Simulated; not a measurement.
# Br2Li2O4H8, PBE: a self-consistent calculation at fixed positions

Program: an electronic-structure code (development build), plane waves with its own PAW datasets. The cell is strained, with displaced atoms. It was generated, and needn't be a real material.

## Input

Lengths are in Å, energies in eV and positions fractional. Keys for the starting density, mixing and convergence are left out.

```yaml
crystal:
  lattice:
    - [5.273048, -0.018678, -0.006606]
    - [2.611951, 5.806995, 0.004851]
    - [0.865429, 2.716591, 5.723499]
  atoms:
    - { symbol: Br, position: [0.283621, 0.095171, 0.207125] }
    - { symbol: Br, position: [0.736164, 0.876139, 0.760171] }
    - { symbol: Li, position: [0.303865, 0.366266, 0.468759] }
    - { symbol: Li, position: [0.658214, 0.642559, 0.508887] }
    - { symbol: O, position: [0.989066, 0.697725, 0.286735] }
    - { symbol: O, position: [0.017424, 0.275892, 0.721247] }
    - { symbol: O, position: [0.595886, 0.493764, 0.28855] }
    - { symbol: O, position: [0.371842, 0.537758, 0.675573] }
    - { symbol: H, position: [0.974032, 0.851846, 0.329056] }
    - { symbol: H, position: [0.032569, 0.147139, 0.678873] }
    - { symbol: H, position: [0.810801, 0.364557, 0.288897] }
    - { symbol: H, position: [0.189955, 0.630279, 0.689199] }
    - { symbol: H, position: [0.559324, 0.622334, 0.13254] }
    - { symbol: H, position: [0.45259, 0.353161, 0.881654] }
    - { symbol: H, position: [0.948841, 0.786241, 0.118403] }
    - { symbol: H, position: [0.04814, 0.253139, 0.860501] }
kpoints:
  mp_grid: { grid: [4, 4, 3], shift: [0.5, 0.5, 0.0] }
magnetization:
  spin_polarized: false
scf:
  occupations: { method: fermi_dirac }
  lower_state_search: "off"
hamiltonian:
  pseudopotentials: { kind: paw }
  xc: pbe
basis:
  ecutwfc: 420
```

## Result

- Free energy: -8378.6140 eV per cell, -523.6634 eV per atom (its zero depends on the PAW datasets)
- Energy extrapolated to zero smearing: -8378.6140 eV per cell
- Valence electrons: 52
- k-points at the start of the run: 24
- Spin: not polarised

Electrons near each atom are the smooth valence density's integral over a sphere (radii in Å: Br 1.40, Li 1.40, O 0.95, H 0.66). The spheres may overlap, only waves up to 11 Å⁻¹ are summed, and the values aren't ionic charges.

| Atom | Electrons |
|---|---|
| Br 1 | 6.09 |
| Br 2 | 6.11 |
| Li 3 | 3.09 |
| Li 4 | 3.15 |
| O 5 | 5.91 |
| O 6 | 6.14 |
| O 7 | 5.93 |
| O 8 | 5.87 |
| H 9 | 0.77 |
| H 10 | 1.10 |
| H 11 | 0.77 |
| H 12 | 1.20 |
| H 13 | 1.10 |
| H 14 | 0.53 |
| H 15 | 1.03 |
| H 16 | 1.36 |

Long-wave Fourier components of the smooth valence density, as its integral over the cell times exp(-iG·r), in electrons:

| h k l | d, Å | Re | Im |
|---|---|---|---|
| 0 0 1 | 5.721 | -8.24 | -0.45 |
| 0 1 0 | 5.250 | -9.49 | 1.63 |
| 0 1 1 | 5.118 | 12.0 | -0.36 |
| 1 0 0 | 4.808 | 0.89 | -1.17 |
| 1 1 0 | 4.542 | -2.05 | -0.49 |
| 1 1 1 | 4.278 | -3.14 | -1.36 |
| 1 0 -1 | 3.792 | 1.09 | -1.14 |
| 1 0 1 | 3.579 | 2.13 | 2.04 |
| 0 1 -1 | 3.236 | 1.96 | -2.30 |
| 0 1 2 | 3.144 | 0.64 | -0.69 |
| 1 1 -1 | 3.109 | -1.85 | -0.95 |
| 1 2 1 | 3.104 | -0.16 | -0.93 |
| 1 -1 -1 | 3.040 | 17.2 | -2.01 |
| 1 -1 0 | 3.007 | 12.2 | 1.45 |

This state isn't known to be the ground state.
